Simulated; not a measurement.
# RhV, r2SCAN: a self-consistent calculation at fixed positions

Program: an electronic-structure code (development build), plane waves with its own PAW datasets. The cell matches entry 1523175 of the Crystallography Open Database, at 1.036 times its volume per atom.

## Input

Lengths are in Å, energies in eV and positions fractional. Keys for the starting density, mixing and convergence are left out.

```yaml
crystal:
  lattice:
    - [2.78184903, 0.0, 0.0]
    - [0.0, 2.78184903, 0.0]
    - [0.0, 0.0, 3.63795826]
  atoms:
    - { symbol: Rh, position: [0.0, 0.0, 0.0] }
    - { symbol: V, position: [0.5, 0.5, 0.5] }
kpoints:
  mp_grid: { grid: [6, 6, 5], shift: [0.5, 0.5, 0.0] }
magnetization:
  spin_polarized: false
scf:
  occupations: { method: fermi_dirac }
  lower_state_search: "off"
hamiltonian:
  pseudopotentials: { kind: paw }
  xc: r2scan
basis:
  ecutwfc: 500
```

## Result

- Free energy: -9333.1177 eV per cell, -4666.5588 eV per atom (its zero depends on the PAW datasets)
- Energy extrapolated to zero smearing: -9333.0813 eV per cell
- Valence electrons: 30
- k-points at the start of the run: 18
- Spin: not polarised

Electrons near each atom are the smooth valence density's integral over a sphere (radii in Å: Rh 1.40, V 1.40). The spheres may overlap, only waves up to 11 Å⁻¹ are summed, and the values aren't ionic charges.

| Atom | Electrons |
|---|---|
| Rh 1 | 16.47 |
| V 2 | 12.28 |

Long-wave Fourier components of the smooth valence density, as its integral over the cell times exp(-iG·r), in electrons:

| h k l | d, Å | Re | Im |
|---|---|---|---|
| 0 0 1 | 3.638 | 2.89 | 0.00 |
| 0 1 0 | 2.782 | 2.20 | 0.00 |
| 1 0 0 | 2.782 | 2.20 | 0.00 |
| 0 1 1 | 2.210 | 13.9 | 0.00 |
| 0 1 -1 | 2.210 | 13.9 | 0.00 |
| 1 0 1 | 2.210 | 13.9 | 0.00 |
| 1 0 -1 | 2.210 | 13.9 | 0.00 |
| 1 1 0 | 1.967 | 11.9 | 0.00 |
| 1 -1 0 | 1.967 | 11.9 | 0.00 |
| 0 0 2 | 1.819 | 10.7 | 0.00 |
| 1 1 1 | 1.730 | 0.47 | 0.00 |
| 1 1 -1 | 1.730 | 0.47 | 0.00 |
| 1 -1 1 | 1.730 | 0.47 | 0.00 |
| 1 -1 -1 | 1.730 | 0.47 | 0.00 |

This state isn't known to be the ground state.
